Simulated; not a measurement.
# Ce2Os2Si4, PBE +U: a self-consistent calculation at fixed positions

Program: an electronic-structure code (development build), plane waves with its own PAW datasets. The cell is a known structure type with other elements put in, at an estimated volume. It was generated, and needn't be a real material.

## Input

Lengths are in Å, energies in eV and positions fractional. Keys for the starting density, mixing and convergence are left out.

```yaml
crystal:
  lattice:
    - [4.238495, 0.0, 0.0]
    - [2.119248, -8.262496, 0.0]
    - [0.0, 0.0, -4.189072]
  atoms:
    - { symbol: Ce, position: [0.107, 0.786, 0.75] }
    - { symbol: Ce, position: [0.893, 0.214, 0.25] }
    - { symbol: Os, position: [0.316, 0.368, 0.75] }
    - { symbol: Os, position: [0.684, 0.632, 0.25] }
    - { symbol: Si, position: [0.749, 0.502, 0.75] }
    - { symbol: Si, position: [0.251, 0.498, 0.25] }
    - { symbol: Si, position: [0.457, 0.086, 0.75] }
    - { symbol: Si, position: [0.543, 0.914, 0.25] }
kpoints:
  mp_grid: { grid: [5, 2, 4], shift: [0.0, 0.0, 0.0] }
magnetization:
  spin_polarized: false
scf:
  occupations: { method: fermi_dirac }
hamiltonian:
  pseudopotentials: { kind: paw }
  xc: pbe
  hubbard:
    projectors: all-electron-ortho-atomic
    sites:
      - { species: Ce, l: f, u_eff: 4.57 }
      - { species: Os, l: d, u_eff: 2.27 }
basis:
  ecutwfc: 420
```

## Result

- Free energy: -38460.0323 eV per cell, -4807.5040 eV per atom (its zero depends on the PAW datasets)
- Energy extrapolated to zero smearing: -38459.8702 eV per cell
- Valence electrons: 72
- k-points at the start of the run: 18
- Spin: not polarised

Electrons near each atom are the smooth valence density's integral over a sphere (radii in Å: Ce 1.40, Os 1.40, Si 1.40). The spheres may overlap, only waves up to 11 Å⁻¹ are summed, and the values aren't ionic charges.

| Atom | Electrons |
|---|---|
| Ce 1 | 9.27 |
| Ce 2 | 9.27 |
| Os 3 | 15.42 |
| Os 4 | 15.42 |
| Si 5 | 4.11 |
| Si 6 | 4.11 |
| Si 7 | 3.55 |
| Si 8 | 3.55 |

Eigenvalues of the Hubbard occupation matrices (for one spin):

- Ce 1 4f: 0.01 0.01 0.02 0.02 0.02 0.02 0.32
- Ce 2 4f: 0.01 0.01 0.02 0.02 0.02 0.02 0.32
- Os 3 5d: 0.69 0.72 0.76 0.77 0.78
- Os 4 5d: 0.69 0.72 0.76 0.77 0.78

Long-wave Fourier components of the smooth valence density, as its integral over the cell times exp(-iG·r), in electrons:

| h k l | d, Å | Re | Im |
|---|---|---|---|
| 0 1 0 | 8.262 | -16.3 | 0.00 |
| 0 2 0 | 4.131 | -8.56 | 0.00 |
| 1 0 0 | 4.106 | -2.71 | 0.00 |
| 1 1 0 | 4.106 | -2.71 | 0.00 |
| 0 1 1 | 3.736 | 6.14 | 0.00 |
| 0 1 -1 | 3.736 | -6.14 | 0.00 |
| 1 2 0 | 3.359 | 12.8 | 0.00 |
| 1 -1 0 | 3.359 | 12.8 | 0.00 |
| 0 2 1 | 2.942 | -19.8 | 0.00 |
| 0 2 -1 | 2.942 | 19.8 | 0.00 |
| 1 0 1 | 2.932 | 20.2 | 0.00 |
| 1 0 -1 | 2.932 | -20.2 | 0.00 |
| 1 1 1 | 2.932 | -20.2 | 0.00 |
| 1 1 -1 | 2.932 | 20.2 | 0.00 |

This state isn't known to be the ground state.
